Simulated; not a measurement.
# C4Zr4, a composed functional: a self-consistent calculation at fixed positions

Program: an electronic-structure code (development build), plane waves with its own PAW datasets. The cell is strained, with displaced atoms. It was generated, and needn't be a real material.

## Input

Lengths are in Å, energies in eV and positions fractional. Keys for the starting density, mixing and convergence are left out.

```yaml
crystal:
  lattice:
    - [-4.593169, 2.296884, 2.296762]
    - [2.296576, -2.296476, 4.593099]
    - [2.296405, 2.29645, 7.3e-05]
  atoms:
    - { symbol: C, position: [0.008844, 0.957791, 0.034409] }
    - { symbol: C, position: [0.02401, 0.45724, 0.528394] }
    - { symbol: C, position: [0.509633, 0.730943, 0.258016] }
    - { symbol: C, position: [0.536961, 0.247431, 0.757116] }
    - { symbol: Zr, position: [0.200107, 0.37248, 0.130592] }
    - { symbol: Zr, position: [0.25609, 0.881553, 0.594723] }
    - { symbol: Zr, position: [0.76739, 0.086256, 0.389586] }
    - { symbol: Zr, position: [0.720327, 0.623452, 0.908718] }
kpoints:
  mp_grid: { grid: [4, 3, 6], shift: [0.0, 0.5, 0.5] }
magnetization:
  spin_polarized: false
scf:
  occupations: { method: fermi_dirac }
  lower_state_search: "off"
hamiltonian:
  pseudopotentials: { kind: paw }
  xc: { exchange: r2scan, correlation: pbe }
basis:
  ecutwfc: 500
```

## Result

- Free energy: -17789.9851 eV per cell, -2223.7481 eV per atom (its zero depends on the PAW datasets)
- Energy extrapolated to zero smearing: -17789.9683 eV per cell
- Valence electrons: 64
- k-points at the start of the run: 36
- Spin: not polarised

Electrons near each atom are the smooth valence density's integral over a sphere (radii in Å: C 1.06, Zr 1.40). The spheres may overlap, only waves up to 11 Å⁻¹ are summed, and the values aren't ionic charges.

| Atom | Electrons |
|---|---|
| C 1 | 4.14 |
| C 2 | 4.17 |
| C 3 | 4.14 |
| C 4 | 3.85 |
| Zr 5 | 10.71 |
| Zr 6 | 10.46 |
| Zr 7 | 10.49 |
| Zr 8 | 10.59 |

Long-wave Fourier components of the smooth valence density, as its integral over the cell times exp(-iG·r), in electrons:

| h k l | d, Å | Re | Im |
|---|---|---|---|
| 0 1 0 | 5.540 | 1.35 | 1.30 |
| 1 0 0 | 5.304 | 1.84 | 0.54 |
| 1 -1 0 | 4.215 | 1.24 | 4.52 |
| 1 1 0 | 3.536 | -0.71 | -2.32 |
| 0 0 1 | 3.105 | -0.49 | -1.83 |
| 1 0 -1 | 3.105 | 0.65 | 4.38 |
| 0 2 0 | 2.770 | 2.40 | 2.44 |
| 1 -1 -1 | 2.770 | -0.05 | 0.17 |
| 0 1 -1 | 2.770 | -4.34 | 1.30 |
| 2 0 0 | 2.652 | -10.6 | -5.54 |
| 1 -2 0 | 2.652 | -11.6 | -3.47 |
| 0 1 1 | 2.652 | -11.5 | -0.03 |
| 1 1 -1 | 2.652 | -11.0 | -2.20 |
| 2 -1 0 | 2.573 | -0.49 | 5.80 |

This state isn't known to be the ground state.
